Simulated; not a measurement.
# O4F4In4, PBE: a self-consistent calculation at fixed positions

Program: an electronic-structure code (development build), plane waves with its own PAW datasets. The cell matches entry 2107211 of the Crystallography Open Database, at 0.983 times its volume per atom.

## Input

Lengths are in Å, energies in eV and positions fractional. Keys for the starting density, mixing and convergence are left out.

```yaml
crystal:
  lattice:
    - [-4.153447, 0.0, 3.498817]
    - [4.153447, 0.0, 3.498817]
    - [0.0, 5.06307, 3.498817]
  atoms:
    - { symbol: O, position: [0.7382, 0.9882, 0.5236] }
    - { symbol: O, position: [0.0118, 0.2618, 0.9764] }
    - { symbol: O, position: [0.2618, 0.0118, 0.4764] }
    - { symbol: O, position: [0.9882, 0.7382, 0.0236] }
    - { symbol: F, position: [0.5, 0.5, 0.0] }
    - { symbol: F, position: [0.0, 0.5, 0.5] }
    - { symbol: F, position: [0.5, 0.5, 0.5] }
    - { symbol: F, position: [0.5, 0.0, 0.0] }
    - { symbol: In, position: [0.6742, 0.3258, 0.25] }
    - { symbol: In, position: [0.0758, 0.9242, 0.25] }
    - { symbol: In, position: [0.3258, 0.6742, 0.75] }
    - { symbol: In, position: [0.9242, 0.0758, 0.75] }
kpoints:
  mp_grid: { grid: [4, 4, 4], shift: [0.0, 0.0, 0.5] }
magnetization:
  spin_polarized: false
scf:
  occupations: { method: fermi_dirac, width: 0.0419 }
  lower_state_search: "off"
hamiltonian:
  pseudopotentials: { kind: paw }
  xc: pbe
basis:
  ecutwfc: 420
```

## Result

- Free energy: -27897.0347 eV per cell, -2324.7529 eV per atom (its zero depends on the PAW datasets)
- Energy extrapolated to zero smearing: -27897.0347 eV per cell
- Valence electrons: 104
- k-points at the start of the run: 15
- Spin: not polarised

Electrons near each atom are the smooth valence density's integral over a sphere (radii in Å: O 0.95, F 0.96, In 1.40). The spheres may overlap, only waves up to 11 Å⁻¹ are summed, and the values aren't ionic charges.

| Atom | Electrons |
|---|---|
| O 1 | 5.73 |
| O 2 | 5.73 |
| O 3 | 5.73 |
| O 4 | 5.73 |
| F 5 | 6.74 |
| F 6 | 6.74 |
| F 7 | 6.74 |
| F 8 | 6.74 |
| In 9 | 11.66 |
| In 10 | 11.66 |
| In 11 | 11.66 |
| In 12 | 11.66 |

Long-wave Fourier components of the smooth valence density, as its integral over the cell times exp(-iG·r), in electrons:

| h k l | d, Å | Re | Im |
|---|---|---|---|
| 0 1 0 | 4.732 | 5.78 | 0.00 |
| 0 1 1 | 4.732 | -5.78 | 0.00 |
| 1 0 0 | 4.732 | 5.78 | 0.00 |
| 1 0 1 | 4.732 | 5.78 | 0.00 |
| 1 -1 1 | 3.211 | -28.5 | 0.00 |
| 1 -1 -1 | 3.211 | 28.5 | 0.00 |
| 1 1 0 | 2.878 | 26.5 | 0.00 |
| 1 1 2 | 2.878 | -26.5 | 0.00 |
| 0 1 2 | 2.855 | -6.37 | 0.00 |
| 0 1 -1 | 2.855 | 6.37 | 0.00 |
| 1 0 2 | 2.855 | -6.37 | 0.00 |
| 1 0 -1 | 2.855 | -6.37 | 0.00 |
| 0 2 1 | 2.676 | 5.33 | 0.00 |
| 2 0 1 | 2.676 | -5.33 | 0.00 |

This state isn't known to be the ground state.
